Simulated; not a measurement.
# Mg4Li4N4, PBE: a self-consistent calculation at fixed positions

Program: an electronic-structure code (development build), plane waves with its own PAW datasets. The cell is strained, with displaced atoms. It was generated, and needn't be a real material.

## Input

Lengths are in Å, energies in eV and positions fractional. Keys for the starting density, mixing and convergence are left out.

```yaml
crystal:
  lattice:
    - [7.068784, 0.09901, 0.131904]
    - [0.048504, 3.416288, -0.008373]
    - [0.092392, -0.011971, 4.949466]
  atoms:
    - { symbol: Mg, position: [0.13952, 0.236409, 0.013236] }
    - { symbol: Mg, position: [0.355242, 0.766204, 0.509531] }
    - { symbol: Mg, position: [0.6399, 0.245521, 0.484867] }
    - { symbol: Mg, position: [0.867772, 0.754354, 0.981202] }
    - { symbol: Li, position: [0.091326, 0.254216, 0.525292] }
    - { symbol: Li, position: [0.401587, 0.742129, 0.032411] }
    - { symbol: Li, position: [0.602539, 0.230354, 0.973345] }
    - { symbol: Li, position: [0.901967, 0.756271, 0.465755] }
    - { symbol: "N", position: [0.388702, 0.235237, 0.270089] }
    - { symbol: "N", position: [0.118084, 0.753177, 0.753306] }
    - { symbol: "N", position: [0.881009, 0.255624, 0.231762] }
    - { symbol: "N", position: [0.618717, 0.750694, 0.741621] }
kpoints:
  mp_grid: { grid: [3, 5, 4], shift: [0.5, 0.5, 0.0] }
magnetization:
  spin_polarized: false
scf:
  occupations: { method: methfessel_paxton, width: 0.0341 }
  lower_state_search: "off"
hamiltonian:
  pseudopotentials: { kind: paw }
  xc: pbe
basis:
  ecutwfc: 420
```

## Result

- Free energy: -10057.0975 eV per cell, -838.0915 eV per atom (its zero depends on the PAW datasets)
- Energy extrapolated to zero smearing: -10057.0975 eV per cell
- Valence electrons: 72
- k-points at the start of the run: 31
- Spin: not polarised

Electrons near each atom are the smooth valence density's integral over a sphere (radii in Å: Mg 1.40, Li 1.40, N 1.02). The spheres may overlap, only waves up to 11 Å⁻¹ are summed, and the values aren't ionic charges.

| Atom | Electrons |
|---|---|
| Mg 1 | 9.62 |
| Mg 2 | 9.76 |
| Mg 3 | 9.70 |
| Mg 4 | 9.72 |
| Li 5 | 3.56 |
| Li 6 | 3.56 |
| Li 7 | 3.61 |
| Li 8 | 3.54 |
| N 9 | 4.90 |
| N 10 | 4.92 |
| N 11 | 4.92 |
| N 12 | 4.87 |

Long-wave Fourier components of the smooth valence density, as the integral over the cell of the density times exp(-iG·r), in electrons:

| h k l | d, Å | Re | Im |
|---|---|---|---|
| 1 0 0 | 7.063 | 0.52 | -0.10 |
| 0 0 1 | 4.947 | -0.24 | -0.15 |
| 1 0 1 | 4.125 | 14.3 | 0.92 |
| 1 0 -1 | 3.982 | 14.4 | -0.14 |
| 2 0 0 | 3.531 | -0.85 | -0.01 |
| 0 1 0 | 3.415 | 2.33 | 0.01 |
| 1 1 0 | 3.109 | 0.15 | -0.34 |
| 1 -1 0 | 3.041 | -1.07 | -1.32 |
| 2 0 1 | 2.926 | 13.7 | -0.16 |
| 2 0 -1 | 2.825 | -11.5 | 0.40 |
| 0 1 -1 | 2.818 | 14.6 | 0.04 |
| 0 1 1 | 2.803 | -14.6 | -0.11 |
| 1 1 1 | 2.646 | -15.3 | -0.25 |
| 1 1 -1 | 2.619 | -14.4 | 0.08 |

This state isn't known to be the ground state.
